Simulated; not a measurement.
# V4O12Li4, PBE +U: a self-consistent calculation at fixed positions

Program: an electronic-structure code (development build), plane waves with its own PAW datasets. The cell is a known structure type with other elements put in, at an estimated volume. It was generated, and needn't be a real material.

## Input

Lengths are in Å, energies in eV and positions fractional. Keys for the starting density, mixing and convergence are left out.

```yaml
crystal:
  lattice:
    - [2.56137625, 4.43644271, 0.0]
    - [-5.1227525, 5.91525356, 4.59811721]
    - [2.56137625, 1.47881086, 4.59811721]
  atoms:
    - { symbol: V, position: [0.0, 0.0, 0.0] }
    - { symbol: V, position: [0.5, 0.5, 0.5] }
    - { symbol: V, position: [0.25, 0.25, 0.25] }
    - { symbol: V, position: [0.75, 0.75, 0.75] }
    - { symbol: O, position: [0.12575, 0.18025, 0.97785] }
    - { symbol: O, position: [0.62575, 0.68025, 0.47785] }
    - { symbol: O, position: [0.0877, 0.5518, 0.6063] }
    - { symbol: O, position: [0.5877, 0.0518, 0.1063] }
    - { symbol: O, position: [0.0494, 0.847, 0.3111] }
    - { symbol: O, position: [0.5494, 0.347, 0.8111] }
    - { symbol: O, position: [0.46615, 0.93025, 0.72785] }
    - { symbol: O, position: [0.96615, 0.43025, 0.22785] }
    - { symbol: O, position: [0.0042, 0.8018, 0.8563] }
    - { symbol: O, position: [0.5042, 0.3018, 0.3563] }
    - { symbol: O, position: [0.0425, 0.097, 0.5611] }
    - { symbol: O, position: [0.5425, 0.597, 0.0611] }
    - { symbol: Li, position: [0.1625, 0.6125, 0.0625] }
    - { symbol: Li, position: [0.6625, 0.1125, 0.5625] }
    - { symbol: Li, position: [0.4125, 0.8625, 0.3125] }
    - { symbol: Li, position: [0.9125, 0.3625, 0.8125] }
kpoints:
  mp_grid: { grid: [4, 2, 4], shift: [0.0, 0.5, 0.0] }
magnetization:
  spin_polarized: true
scf:
  occupations: { method: fermi_dirac }
hamiltonian:
  pseudopotentials: { kind: paw }
  xc: pbe
  hubbard:
    projectors: all-electron-ortho-atomic
    sites: [{ species: V, l: d, u_eff: 2.35 }]
basis:
  ecutwfc: 420
```

## Result

- Free energy: -19278.8883 eV per cell, -963.9444 eV per atom (its zero depends on the PAW datasets)
- Energy extrapolated to zero smearing: -19278.8880 eV per cell
- Valence electrons: 136
- k-points at the start of the run: 16
- Spin: collinear, with every site's spin moment under 0.01 μB

Electrons near each atom are the smooth valence density's integral over a sphere (radii in Å: V 1.40, O 0.95, Li 1.40). The spheres may overlap, only waves up to 11 Å⁻¹ are summed, and the values aren't ionic charges.

| Atom | Electrons |
|---|---|
| V 1 | 12.82 |
| V 2 | 12.82 |
| V 3 | 12.82 |
| V 4 | 12.82 |
| O 5 | 5.61 |
| O 6 | 5.61 |
| O 7 | 5.61 |
| O 8 | 5.61 |
| O 9 | 5.61 |
| O 10 | 5.61 |
| O 11 | 5.61 |
| O 12 | 5.61 |
| O 13 | 5.61 |
| O 14 | 5.61 |
| O 15 | 5.61 |
| O 16 | 5.61 |
| Li 17 | 3.56 |
| Li 18 | 3.56 |
| Li 19 | 3.56 |
| Li 20 | 3.56 |

Long-wave Fourier components of the smooth valence density, as the integral over the cell of the density times exp(-iG·r), in electrons:

| h k l | d, Å | Re | Im |
|---|---|---|---|
| 1 2 1 | 3.731 | 34.2 | 5.25 |
| 1 -1 0 | 3.731 | 34.2 | -5.25 |
| 0 1 -1 | 3.731 | 34.2 | -5.25 |
| 1 0 -1 | 2.723 | 28.2 | -2.60 |
| 1 1 2 | 2.723 | 28.2 | 2.60 |
| 0 3 1 | 2.723 | 28.2 | 2.60 |
| 2 1 1 | 2.561 | 13.3 | 0.00 |
| 1 -2 1 | 2.561 | 13.3 | 0.00 |
| 1 3 0 | 2.561 | 13.3 | 0.00 |
| 0 2 2 | 2.299 | 5.07 | -44.8 |
| 2 0 0 | 2.238 | 27.8 | -18.2 |
| 2 2 2 | 2.238 | -27.8 | -18.2 |
| 1 2 -1 | 2.238 | -27.8 | 18.2 |
| 1 -1 2 | 2.238 | 27.8 | 18.2 |

This state isn't known to be the ground state.
